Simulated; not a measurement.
# Pb2LuPt2, a composed functional: a self-consistent calculation at fixed positions

Program: an electronic-structure code (development build), plane waves with its own PAW datasets. The cell is a known structure type with other elements put in, at an estimated volume. It was generated, and needn't be a real material.

## Input

Lengths are in Å, energies in eV and positions fractional. Keys for the starting density, mixing and convergence are left out.

```yaml
crystal:
  lattice:
    - [0.0, 4.514621, 0.0]
    - [4.514621, 0.0, 0.0]
    - [2.25731, 2.25731, -5.478299]
  atoms:
    - { symbol: Pb, position: [0.37, 0.37, 0.26] }
    - { symbol: Pb, position: [0.63, 0.63, 0.74] }
    - { symbol: Lu, position: [0.0, 0.0, 0.0] }
    - { symbol: Pt, position: [0.75, 0.25, 0.5] }
    - { symbol: Pt, position: [0.25, 0.75, 0.5] }
kpoints:
  mp_grid: { grid: [4, 4, 4], shift: [0.0, 0.0, 0.5] }
magnetization:
  spin_polarized: false
scf:
  occupations: { method: gaussian, width: 0.217 }
  lower_state_search: "off"
hamiltonian:
  pseudopotentials: { kind: paw }
  xc: { exchange: pbe, correlation: pbe }
basis:
  ecutwfc: 420
```

## Result

- Free energy: -63591.0784 eV per cell, -12718.2157 eV per atom (its zero depends on the PAW datasets)
- Energy extrapolated to zero smearing: -63591.0396 eV per cell
- Valence electrons: 89
- k-points at the start of the run: 11
- Spin: not polarised

Electrons near each atom are the smooth valence density's integral over a sphere (radii in Å: Pb 1.40, Lu 1.40, Pt 1.40). The spheres may overlap, only waves up to 11 Å⁻¹ are summed, and the values aren't ionic charges.

| Atom | Electrons |
|---|---|
| Pb 1 | 12.40 |
| Pb 2 | 12.40 |
| Lu 3 | 22.60 |
| Pt 4 | 17.14 |
| Pt 5 | 17.14 |

Long-wave Fourier components of the smooth valence density, as its integral over the cell times exp(-iG·r), in electrons:

| h k l | d, Å | Re | Im |
|---|---|---|---|
| 0 0 1 | 5.478 | -10.5 | 0.00 |
| 0 1 0 | 4.174 | 6.46 | 0.00 |
| 0 1 1 | 4.174 | 6.46 | 0.00 |
| 1 0 0 | 4.174 | 6.46 | 0.00 |
| 1 0 1 | 4.174 | 6.46 | 0.00 |
| 1 1 1 | 3.192 | 10.5 | 0.00 |
| 1 -1 0 | 3.192 | 10.5 | 0.00 |
| 0 1 -1 | 2.839 | 27.3 | 0.00 |
| 1 0 -1 | 2.839 | 27.3 | 0.00 |
| 0 1 2 | 2.839 | 27.3 | 0.00 |
| 1 0 2 | 2.839 | 27.3 | 0.00 |
| 1 1 0 | 2.758 | 35.4 | 0.00 |
| 1 1 2 | 2.758 | 35.4 | 0.00 |
| 1 -1 1 | 2.758 | 35.4 | 0.00 |

This state isn't known to be the ground state.
